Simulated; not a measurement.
# Cu2Ta2O8Rb4H, PBE +U: a self-consistent calculation at fixed positions

Program: an electronic-structure code (development build), plane waves with its own PAW datasets. The cell is a crystal's, with a point defect. It was generated, and needn't be a real material.

## Input

Lengths are in Å, energies in eV and positions fractional. Keys for the starting density, mixing and convergence are left out.

```yaml
crystal:
  lattice:
    - [-4.978812, -0.01098, -0.015303]
    - [2.522314, -0.048087, 10.662893]
    - [2.502818, 6.054281, -0.022783]
  atoms:
    - { symbol: Cu, position: [0.619714, 0.249121, 0.257019], spin: 1.0 }
    - { symbol: Cu, position: [0.37125, 0.748732, 0.748909], spin: 1.0 }
    - { symbol: Ta, position: [0.130657, 0.250557, 0.250621] }
    - { symbol: Ta, position: [0.869816, 0.739942, 0.749203] }
    - { symbol: O, position: [0.747047, 0.147401, 0.058212] }
    - { symbol: O, position: [0.394269, 0.141572, 0.440925] }
    - { symbol: O, position: [0.033154, 0.362223, 0.437535] }
    - { symbol: O, position: [0.314728, 0.353952, 0.056917] }
    - { symbol: O, position: [0.246605, 0.858846, 0.939959] }
    - { symbol: O, position: [0.590907, 0.85372, 0.558513] }
    - { symbol: O, position: [0.949821, 0.636397, 0.552093] }
    - { symbol: O, position: [0.698564, 0.638121, 0.948572] }
    - { symbol: Rb, position: [0.050838, 0.103633, 0.746117] }
    - { symbol: Rb, position: [0.700118, 0.395297, 0.755591] }
    - { symbol: Rb, position: [0.951542, 0.889441, 0.261167] }
    - { symbol: Rb, position: [0.315021, 0.607131, 0.251376] }
    - { symbol: H, position: [0.671272, 0.085793, 0.245561] }
kpoints:
  mp_grid: { grid: [4, 2, 3], shift: [0.0, 0.5, 0.0] }
magnetization:
  spin_polarized: true
scf:
  occupations: { method: gaussian, width: 0.155 }
hamiltonian:
  pseudopotentials: { kind: paw }
  xc: pbe
  hubbard:
    projectors: all-electron-ortho-atomic
    sites: [{ species: Cu, l: d, u_eff: 6.46 }]
total_charge: -1
basis:
  ecutwfc: 420
```

## Result

- Free energy: -50735.2028 eV per cell, -2984.4237 eV per atom (its zero depends on the PAW datasets)
- Energy extrapolated to zero smearing: -50735.1886 eV per cell
- Valence electrons: 150
- k-points at the start of the run: 12
- Spin: collinear
- Total spin moment of the cell: about 0.2 μB

Electrons near each atom are the smooth valence density's integral over a sphere (radii in Å: Cu 1.40, Ta 1.40, O 0.95, Rb 1.40, H 0.66). The spheres may overlap, only waves up to 11 Å⁻¹ are summed, and the values aren't ionic charges. The spin moments are the program's own, from other spheres that don't overlap.

| Atom | Electrons | Spin moment, μB |
|---|---|---|
| Cu 1 | 19.07 | 0.01 |
| Cu 2 | 18.89 | 0.00 |
| Ta 3 | 11.74 | 0.00 |
| Ta 4 | 11.69 | -0.01 |
| O 5 | 5.63 | 0.06 |
| O 6 | 5.60 | 0.03 |
| O 7 | 5.58 | 0.00 |
| O 8 | 5.61 | 0.00 |
| O 9 | 5.57 | 0.00 |
| O 10 | 5.57 | 0.00 |
| O 11 | 5.60 | 0.00 |
| O 12 | 5.60 | 0.00 |
| Rb 13 | 7.48 | 0.00 |
| Rb 14 | 7.48 | 0.00 |
| Rb 15 | 7.48 | 0.00 |
| Rb 16 | 7.48 | 0.00 |
| H 17 | 0.59 | 0.08 |

Long-wave Fourier components of the smooth valence density, as its integral over the cell times exp(-iG·r), in electrons:

| h k l | d, Å | Re | Im |
|---|---|---|---|
| 0 1 0 | 10.655 | -0.56 | -0.42 |
| 0 0 1 | 6.048 | -1.48 | -1.41 |
| 0 2 0 | 5.327 | -57.1 | -2.47 |
| 0 1 -1 | 5.283 | 49.9 | 1.06 |
| 0 1 1 | 5.237 | -50.8 | -1.32 |
| 1 -1 -1 | 4.509 | 6.78 | 0.12 |
| 1 0 -1 | 4.505 | -5.94 | -1.72 |
| 1 -1 0 | 4.502 | -7.12 | -1.88 |
| 1 0 0 | 4.485 | -6.72 | 0.46 |
| 0 2 -1 | 4.018 | -0.11 | -0.40 |
| 0 2 1 | 3.978 | 0.39 | 0.71 |
| 1 -2 0 | 3.876 | 9.60 | 0.73 |
| 1 -2 -1 | 3.871 | 9.98 | 0.58 |
| 1 1 -1 | 3.864 | -12.4 | -0.47 |

This state isn't known to be the ground state.
